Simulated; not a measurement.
# S4Cu2Sc2, PBE with spin-orbit coupling: a self-consistent calculation at fixed positions

Program: an electronic-structure code (development build), plane waves with its own PAW datasets. The cell is strained, with displaced atoms. It was generated, and needn't be a real material.

## Input

Lengths are in Å, energies in eV and positions fractional. Keys for the starting density, mixing and convergence are left out.

```yaml
crystal:
  lattice:
    - [5.751461, 3.456279, -0.133746]
    - [-1.888551, 3.406738, -0.019215]
    - [-0.093538, -0.090246, 6.031088]
  atoms:
    - { symbol: S, position: [0.155806, 0.50431, 0.781708] }
    - { symbol: S, position: [0.639596, 0.068469, 0.759147] }
    - { symbol: S, position: [0.336083, 0.027057, 0.265277] }
    - { symbol: S, position: [0.839043, 0.498859, 0.242549] }
    - { symbol: Cu, position: [0.148952, 0.500074, 0.374532], spin: 1, spin_axis: [-0.01551, -0.01496, 0.99977] }
    - { symbol: Cu, position: [0.659547, 0.007696, 0.444378], spin: 1, spin_axis: [-0.01551, -0.01496, 0.99977] }
    - { symbol: Sc, position: [0.002963, 0.994497, 0.985207] }
    - { symbol: Sc, position: [0.489458, 0.464278, 0.981671] }
kpoints:
  mp_grid: { grid: [3, 5, 3], shift: [0.0, 0.5, 0.5] }
magnetization:
  noncollinear: true
  spin_orbit: true
scf:
  occupations: { method: fermi_dirac, width: 0.0423 }
hamiltonian:
  pseudopotentials: { kind: paw_fr }
  xc: pbe
basis:
  ecutwfc: 420
```

## Result

- Free energy: -21140.0401 eV per cell, -2642.5050 eV per atom (its zero depends on the PAW datasets)
- Energy extrapolated to zero smearing: -21140.0401 eV per cell
- Valence electrons: 84
- k-points at the start of the run: 45
- Spin: spinor wavefunctions, with every site's spin moment under 0.01 μB

Electrons near each atom are the smooth valence density's integral over a sphere (radii in Å: S 1.32, Cu 1.40, Sc 1.40). The spheres may overlap, only waves up to 11 Å⁻¹ are summed, and the values aren't ionic charges.

| Atom | Electrons |
|---|---|
| S 1 | 5.44 |
| S 2 | 5.81 |
| S 3 | 5.42 |
| S 4 | 5.44 |
| Cu 5 | 18.64 |
| Cu 6 | 18.86 |
| Sc 7 | 9.48 |
| Sc 8 | 9.61 |

Long-wave Fourier components of the smooth valence density, as the integral over the cell of the density times exp(-iG·r), in electrons:

| h k l | d, Å | Re | Im |
|---|---|---|---|
| 1 0 0 | 6.702 | 0.66 | -0.51 |
| 0 0 1 | 6.027 | -9.63 | -16.6 |
| 1 0 -1 | 4.575 | 6.63 | 0.19 |
| 1 0 1 | 4.394 | -2.37 | -9.01 |
| 0 1 0 | 3.893 | -0.30 | -4.39 |
| 1 1 0 | 3.418 | -9.57 | 28.4 |
| 2 0 0 | 3.351 | -1.97 | -28.1 |
| 1 -1 0 | 3.317 | -11.8 | 21.4 |
| 0 1 -1 | 3.284 | -4.86 | -5.89 |
| 0 1 1 | 3.256 | -3.66 | 4.63 |
| 0 0 2 | 3.014 | 13.1 | 28.1 |
| 1 1 -1 | 3.010 | 21.5 | -28.4 |
| 2 0 -1 | 2.981 | 25.6 | 14.6 |
| 1 1 1 | 2.937 | 28.1 | -6.56 |

This state isn't known to be the ground state.
